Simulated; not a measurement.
# Pb2Ga4O8, r2SCAN: a self-consistent calculation at fixed positions

Program: an electronic-structure code (development build), plane waves with its own PAW datasets. The cell matches entry 2002297 of the Crystallography Open Database, at 0.965 times its volume per atom.

## Input

Lengths are in Å, energies in eV and positions fractional. Keys for the starting density, mixing and convergence are left out.

```yaml
crystal:
  lattice:
    - [5.32272144, 0.0, 0.0]
    - [0.0, 8.4726817, 0.0]
    - [-2.4997227, 0.0, 4.51147822]
  atoms:
    - { symbol: Pb, position: [0.0599, 0.25, 0.0302] }
    - { symbol: Pb, position: [0.947, 0.7501, 0.974] }
    - { symbol: Ga, position: [0.3488, 0.0535, 0.7127] }
    - { symbol: Ga, position: [0.6585, 0.9486, 0.368] }
    - { symbol: Ga, position: [0.6576, 0.5523, 0.3674] }
    - { symbol: Ga, position: [0.3478, 0.4476, 0.7118] }
    - { symbol: O, position: [0.3684, 0.0607, 0.3715] }
    - { symbol: O, position: [0.3668, 0.4426, 0.3667] }
    - { symbol: O, position: [0.0042, 0.9985, 0.6753] }
    - { symbol: O, position: [0.001, 0.5028, 0.6724] }
    - { symbol: O, position: [0.6349, 0.8408, 0.0012] }
    - { symbol: O, position: [0.6399, 0.5608, 0.0042] }
    - { symbol: O, position: [0.6242, 0.7523, 0.4883] }
    - { symbol: O, position: [0.3868, 0.2494, 0.8706] }
kpoints:
  mp_grid: { grid: [4, 2, 4], shift: [0.0, 0.5, 0.0] }
magnetization:
  spin_polarized: false
scf:
  occupations: { method: fermi_dirac }
  lower_state_search: "off"
hamiltonian:
  pseudopotentials: { kind: paw }
  xc: r2scan
basis:
  ecutwfc: 500
```

## Result

- Free energy: -43552.9988 eV per cell, -3110.9285 eV per atom (its zero depends on the PAW datasets)
- Energy extrapolated to zero smearing: -43552.9987 eV per cell
- Valence electrons: 128
- k-points at the start of the run: 16
- Spin: not polarised

Electrons near each atom are the smooth valence density's integral over a sphere (radii in Å: Pb 1.40, Ga 1.40, O 0.95). The spheres may overlap, only waves up to 11 Å⁻¹ are summed, and the values aren't ionic charges.

| Atom | Electrons |
|---|---|
| Pb 1 | 11.89 |
| Pb 2 | 12.30 |
| Ga 3 | 13.06 |
| Ga 4 | 13.23 |
| Ga 5 | 13.58 |
| Ga 6 | 13.47 |
| O 7 | 5.78 |
| O 8 | 5.79 |
| O 9 | 5.79 |
| O 10 | 5.79 |
| O 11 | 5.72 |
| O 12 | 5.79 |
| O 13 | 5.83 |
| O 14 | 5.81 |

Long-wave Fourier components of the smooth valence density, as the integral over the cell of the density times exp(-iG·r), in electrons:

| h k l | d, Å | Re | Im |
|---|---|---|---|
| 0 1 0 | 8.473 | -2.31 | 3.04 |
| 1 0 0 | 4.656 | -16.2 | 0.33 |
| 1 0 -1 | 4.512 | -2.44 | -9.63 |
| 0 0 1 | 4.511 | -2.43 | 9.69 |
| 0 2 0 | 4.236 | 22.6 | 0.87 |
| 1 1 0 | 4.080 | -30.9 | -2.30 |
| 1 -1 0 | 4.080 | 33.2 | -0.77 |
| 1 1 -1 | 3.983 | 9.33 | 1.83 |
| 1 -1 -1 | 3.983 | -6.70 | -4.88 |
| 0 1 1 | 3.982 | 7.30 | -2.37 |
| 0 1 -1 | 3.982 | -11.5 | -2.99 |
| 1 2 0 | 3.133 | -21.1 | -4.10 |
| 1 -2 0 | 3.133 | -19.1 | -2.80 |
| 1 2 -1 | 3.088 | -25.9 | -7.58 |

This state isn't known to be the ground state.
